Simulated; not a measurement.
# Mn2In4S8, a composed functional: a self-consistent calculation at fixed positions

Program: an electronic-structure code (development build), plane waves with its own PAW datasets. The cell is a slab in vacuum. It was generated, and needn't be a real material.

## Input

Lengths are in Å, energies in eV and positions fractional. Keys for the starting density, mixing and convergence are left out.

```yaml
crystal:
  lattice:
    - [7.533659, 0.0, 0.0]
    - [3.77179, 6.523255, 0.0]
    - [0.0, 0.0, 22.34171398]
  atoms:
    - { symbol: Mn, position: [0.318022, 0.30097, 0.61954575] }
    - { symbol: Mn, position: [0.301301, 0.329141, 0.41200313] }
    - { symbol: In, position: [0.811816, 0.78957, 0.51222111] }
    - { symbol: In, position: [0.315602, 0.813995, 0.51335046] }
    - { symbol: In, position: [0.649262, 0.631259, 0.38045425] }
    - { symbol: In, position: [0.817194, 0.318716, 0.51870685] }
    - { symbol: S, position: [0.500339, 0.486699, 0.44633548] }
    - { symbol: S, position: [0.685028, 0.131874, 0.58004429] }
    - { symbol: S, position: [0.640826, 0.653212, 0.58135212] }
    - { symbol: S, position: [0.132639, 0.669942, 0.5833808] }
    - { symbol: S, position: [0.942179, 0.509555, 0.44224606] }
    - { symbol: S, position: [0.151243, 0.128944, 0.57755306] }
    - { symbol: S, position: [0.496805, 0.951413, 0.44912272] }
    - { symbol: S, position: [0.982103, 0.97236, 0.45135942] }
kpoints:
  mp_grid: { grid: [3, 3, 1], shift: [0.0, 0.0, 0.0] }
magnetization:
  spin_polarized: false
scf:
  occupations: { method: methfessel_paxton, width: 0.0274 }
  lower_state_search: "off"
hamiltonian:
  pseudopotentials: { kind: paw }
  xc: { exchange: { pbe: 0.25, rpbe: 0.75 }, correlation: lyp }
efield:
  axis: 3
  dipole_correction: true
  amplitude: -0.142
basis:
  ecutwfc: 420
```

## Result

- Free energy: -37452.4456 eV per cell, -2675.1747 eV per atom (its zero depends on the PAW datasets)
- Energy extrapolated to zero smearing: -37452.4457 eV per cell
- Valence electrons: 130
- k-points at the start of the run: 5
- Spin: not polarised

Electrons near each atom are the smooth valence density's integral over a sphere (radii in Å: Mn 1.40, In 1.40, S 1.32). The spheres may overlap, only waves up to 11 Å⁻¹ are summed, and the values aren't ionic charges.

| Atom | Electrons |
|---|---|
| Mn 1 | 13.91 |
| Mn 2 | 13.95 |
| In 3 | 11.55 |
| In 4 | 11.52 |
| In 5 | 11.55 |
| In 6 | 11.47 |
| S 7 | 5.41 |
| S 8 | 5.22 |
| S 9 | 5.30 |
| S 10 | 5.19 |
| S 11 | 5.51 |
| S 12 | 5.30 |
| S 13 | 5.39 |
| S 14 | 5.27 |

Long-wave Fourier components of the smooth valence density, as its integral over the cell times exp(-iG·r), in electrons:

| h k l | d, Å | Re | Im |
|---|---|---|---|
| 0 0 1 | 22.342 | -114 | 1.05 |
| 0 0 2 | 11.171 | 74.6 | -1.43 |
| 0 0 3 | 7.447 | -28.7 | 0.91 |
| 1 1 0 | 6.526 | -13.4 | -3.53 |
| 0 1 0 | 6.523 | -14.4 | -1.93 |
| 1 0 0 | 6.522 | -11.3 | -2.74 |
| 1 1 1 | 6.264 | 1.33 | 5.34 |
| 1 1 -1 | 6.264 | 16.8 | 3.11 |
| 0 1 1 | 6.262 | 17.7 | 6.13 |
| 0 1 -1 | 6.262 | 2.72 | -7.24 |
| 1 0 1 | 6.261 | 14.6 | 4.41 |
| 1 0 -1 | 6.261 | 0.53 | -3.61 |
| 1 1 2 | 5.635 | 11.0 | -9.41 |
| 1 1 -2 | 5.635 | -7.51 | -3.03 |

This state isn't known to be the ground state.
